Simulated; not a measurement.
# Ga2N2, a composed functional: a self-consistent calculation at fixed positions

Program: an electronic-structure code (development build), plane waves with its own PAW datasets. The cell is a known structure type with other elements put in, at an estimated volume, with no exact symmetry. It was generated, and needn't be a real material.

## Input

Lengths are in Å, energies in eV and positions fractional. Keys for the starting density, mixing and convergence are left out.

```yaml
crystal:
  lattice:
    - [1.49572767, 2.72851464, -0.07284425]
    - [-1.56647307, 2.76935928, -0.0523241]
    - [-0.03333462, -0.11739845, 5.15365897]
  atoms:
    - { symbol: Ga, position: [0.16746, 0.412934, 0.982721] }
    - { symbol: Ga, position: [0.64745, 0.682965, 0.51885] }
    - { symbol: "N", position: [0.324771, 0.361927, 0.405632] }
    - { symbol: "N", position: [0.629565, 0.687409, 0.850181] }
kpoints:
  mp_grid: { grid: [7, 7, 4], shift: [0.5, 0.0, 0.5] }
magnetization:
  spin_polarized: false
scf:
  occupations: { method: fermi_dirac, width: 0.0174 }
  lower_state_search: "off"
hamiltonian:
  pseudopotentials: { kind: paw }
  xc: { exchange: { b88: 0.32, rpbe: 0.68 }, correlation: lda }
basis:
  ecutwfc: 420
```

## Result

- Free energy: -8430.4857 eV per cell, -2107.6214 eV per atom (its zero depends on the PAW datasets)
- Energy extrapolated to zero smearing: -8430.4857 eV per cell
- Valence electrons: 36
- k-points at the start of the run: 98
- Spin: not polarised

Electrons near each atom are the smooth valence density's integral over a sphere (radii in Å: Ga 1.40, N 1.02). The spheres may overlap, only waves up to 11 Å⁻¹ are summed, and the values aren't ionic charges.

| Atom | Electrons |
|---|---|
| Ga 1 | 13.37 |
| Ga 2 | 13.78 |
| N 3 | 5.10 |
| N 4 | 5.51 |

Long-wave Fourier components of the smooth valence density, as its integral over the cell times exp(-iG·r), in electrons:

| h k l | d, Å | Re | Im |
|---|---|---|---|
| 0 0 1 | 5.149 | -1.13 | 3.62 |
| 1 1 0 | 2.746 | -14.4 | -3.37 |
| 0 1 0 | 2.705 | -14.2 | 3.95 |
| 1 0 0 | 2.644 | -4.60 | -1.03 |
| 0 0 2 | 2.575 | 16.4 | 5.74 |
| 1 1 -1 | 2.470 | -7.08 | 8.66 |
| 0 1 -1 | 2.405 | 1.16 | -6.97 |
| 1 0 -1 | 2.385 | 11.6 | -8.79 |
| 0 1 1 | 2.385 | -6.40 | -8.94 |
| 1 1 1 | 2.378 | 1.12 | 5.45 |
| 1 0 1 | 2.320 | 5.35 | -10.7 |
| 1 1 -2 | 1.923 | -7.03 | 0.67 |
| 1 0 -2 | 1.877 | -3.26 | -1.19 |
| 0 1 -2 | 1.874 | -10.2 | 3.82 |

This state isn't known to be the ground state.
